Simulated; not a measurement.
# O4Bi, PBE: a self-consistent calculation at fixed positions

Program: an electronic-structure code (development build), plane waves with its own PAW datasets. The system is an isolated atom, molecule or cluster in a periodic box.

## Input

Lengths are in Å, energies in eV and positions fractional. Keys for the starting density, mixing and convergence are left out.

```yaml
crystal:
  lattice:
    - [10.219748, 0.0, 0.0]
    - [0.0, 11.448488, 0.0]
    - [0.0, 0.0, 11.613148]
  atoms:
    - { symbol: O, position: [0.518682433, 0.400073614, 0.630840875], spin: 0.2 }
    - { symbol: O, position: [0.413881562, 0.377390238, 0.414378735], spin: 0.2 }
    - { symbol: Bi, position: [0.586118438, 0.475985431, 0.463991322], spin: 0.2 }
    - { symbol: O, position: [0.46720982, 0.601206968, 0.369159125], spin: 0.2 }
    - { symbol: O, position: [0.572571694, 0.622609762, 0.580361566], spin: 0.2 }
kpoints:
  mp_grid: { grid: [1, 1, 1], shift: [0.0, 0.0, 0.0] }
magnetization:
  spin_polarized: true
scf:
  occupations: { method: gaussian, width: 0.0981 }
hamiltonian:
  pseudopotentials: { kind: paw }
  xc: pbe
basis:
  ecutwfc: 420
```

## Result

- Free energy: -14651.6271 eV per cell, -2930.3254 eV per atom (its zero depends on the PAW datasets)
- Energy extrapolated to zero smearing: -14651.6265 eV per cell
- Valence electrons: 39
- k-points at the start of the run: 1
- Spin: collinear
- Total spin moment of the cell: about 5.0 μB

Electrons near each atom are the smooth valence density's integral over a sphere (radii in Å: O 0.95, Bi 1.40). The spheres may overlap, only waves up to 11 Å⁻¹ are summed, and the values aren't ionic charges. The spin moments are the program's own, from other spheres that don't overlap.

| Atom | Electrons | Spin moment, μB |
|---|---|---|
| O 1 | 5.22 | 1.20 |
| O 2 | 5.26 | 1.11 |
| Bi 3 | 12.81 | 0.01 |
| O 4 | 5.25 | 1.13 |
| O 5 | 5.26 | 1.11 |

Long-wave Fourier components of the smooth valence density, as its integral over the cell times exp(-iG·r), in electrons:

| h k l | d, Å | Re | Im |
|---|---|---|---|
| 0 0 1 | 11.613 | -31.9 | -3.21 |
| 0 1 0 | 11.448 | -31.8 | -1.98 |
| 1 0 0 | 10.220 | -33.8 | 5.87 |
| 0 1 1 | 8.153 | 26.8 | 4.76 |
| 0 1 -1 | 8.153 | 25.7 | -1.18 |
| 1 0 1 | 7.672 | 24.7 | -3.29 |
| 1 0 -1 | 7.672 | 30.1 | -8.15 |
| 1 1 0 | 7.624 | 25.7 | -4.28 |
| 1 -1 0 | 7.624 | 29.3 | -7.24 |
| 1 1 1 | 6.373 | -20.2 | 1.71 |
| 1 1 -1 | 6.373 | -21.4 | 6.74 |
| 1 -1 1 | 6.373 | -21.4 | 4.86 |
| 1 -1 -1 | 6.373 | -26.8 | 8.94 |
| 0 0 2 | 5.807 | 15.5 | 5.40 |

This state isn't known to be the ground state.
